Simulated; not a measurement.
# Ca2Pd6O8, a composed functional: a self-consistent calculation at fixed positions

Program: an electronic-structure code (development build), plane waves with its own PAW datasets. The cell is strained, with displaced atoms. It was generated, and needn't be a real material.

## Input

Lengths are in Å, energies in eV and positions fractional. Keys for the starting density, mixing and convergence are left out.

```yaml
crystal:
  lattice:
    - [5.539876, -0.114985, -0.070913]
    - [-0.114985, 5.576837, 0.076329]
    - [-0.070913, 0.076329, 5.794188]
  atoms:
    - { symbol: Ca, position: [0.015373, 0.99677, 0.029412] }
    - { symbol: Ca, position: [0.496057, 0.486316, 0.496484] }
    - { symbol: Pd, position: [0.258843, 0.026436, 0.501656] }
    - { symbol: Pd, position: [0.491372, 0.770937, 0.978043] }
    - { symbol: Pd, position: [0.71042, 0.046133, 0.535176] }
    - { symbol: Pd, position: [0.496749, 0.237801, 0.96419] }
    - { symbol: Pd, position: [0.007683, 0.478483, 0.788742] }
    - { symbol: Pd, position: [0.00616, 0.477476, 0.281759] }
    - { symbol: O, position: [0.257521, 0.231046, 0.240296] }
    - { symbol: O, position: [0.29134, 0.737806, 0.735007] }
    - { symbol: O, position: [0.738454, 0.744931, 0.248064] }
    - { symbol: O, position: [0.74715, 0.247134, 0.714912] }
    - { symbol: O, position: [0.700046, 0.755165, 0.744836] }
    - { symbol: O, position: [0.753705, 0.259365, 0.258964] }
    - { symbol: O, position: [0.23124, 0.223511, 0.761494] }
    - { symbol: O, position: [0.253209, 0.749285, 0.26005] }
kpoints:
  mp_grid: { grid: [3, 3, 3], shift: [0.5, 0.0, 0.0] }
magnetization:
  spin_polarized: false
scf:
  occupations: { method: fermi_dirac }
  lower_state_search: "off"
hamiltonian:
  pseudopotentials: { kind: paw }
  xc: { exchange: pbe, correlation: pbe }
basis:
  ecutwfc: 420
```

## Result

- Free energy: -50000.2154 eV per cell, -3125.0135 eV per atom (its zero depends on the PAW datasets)
- Energy extrapolated to zero smearing: -50000.1601 eV per cell
- Valence electrons: 176
- k-points at the start of the run: 14
- Spin: not polarised

Electrons near each atom are the smooth valence density's integral over a sphere (radii in Å: Ca 1.40, Pd 1.40, O 0.95). The spheres may overlap, only waves up to 11 Å⁻¹ are summed, and the values aren't ionic charges.

| Atom | Electrons |
|---|---|
| Ca 1 | 8.76 |
| Ca 2 | 8.82 |
| Pd 3 | 18.01 |
| Pd 4 | 18.34 |
| Pd 5 | 18.86 |
| Pd 6 | 17.79 |
| Pd 7 | 17.65 |
| Pd 8 | 17.93 |
| O 9 | 5.79 |
| O 10 | 5.79 |
| O 11 | 5.62 |
| O 12 | 6.21 |
| O 13 | 5.76 |
| O 14 | 5.79 |
| O 15 | 5.87 |
| O 16 | 5.69 |

Long-wave Fourier components of the smooth valence density, as its integral over the cell times exp(-iG·r), in electrons:

| h k l | d, Å | Re | Im |
|---|---|---|---|
| 0 0 1 | 5.791 | -1.41 | 7.15 |
| 0 1 0 | 5.572 | 3.51 | -11.7 |
| 1 0 0 | 5.535 | -7.94 | -4.02 |
| 0 1 1 | 4.069 | -8.59 | 9.85 |
| 1 0 -1 | 4.051 | -6.08 | 6.61 |
| 1 -1 0 | 4.010 | -22.3 | 4.06 |
| 0 1 -1 | 3.964 | -12.3 | 3.64 |
| 1 0 1 | 3.954 | -10.9 | -10.9 |
| 1 1 0 | 3.849 | -18.1 | -6.92 |
| 1 -1 -1 | 3.354 | 8.55 | 4.40 |
| 1 -1 1 | 3.242 | -1.07 | -1.39 |
| 1 1 1 | 3.207 | -4.88 | -2.67 |
| 1 1 -1 | 3.204 | -1.21 | 0.04 |
| 0 0 2 | 2.896 | -1.01 | 8.80 |

This state isn't known to be the ground state.
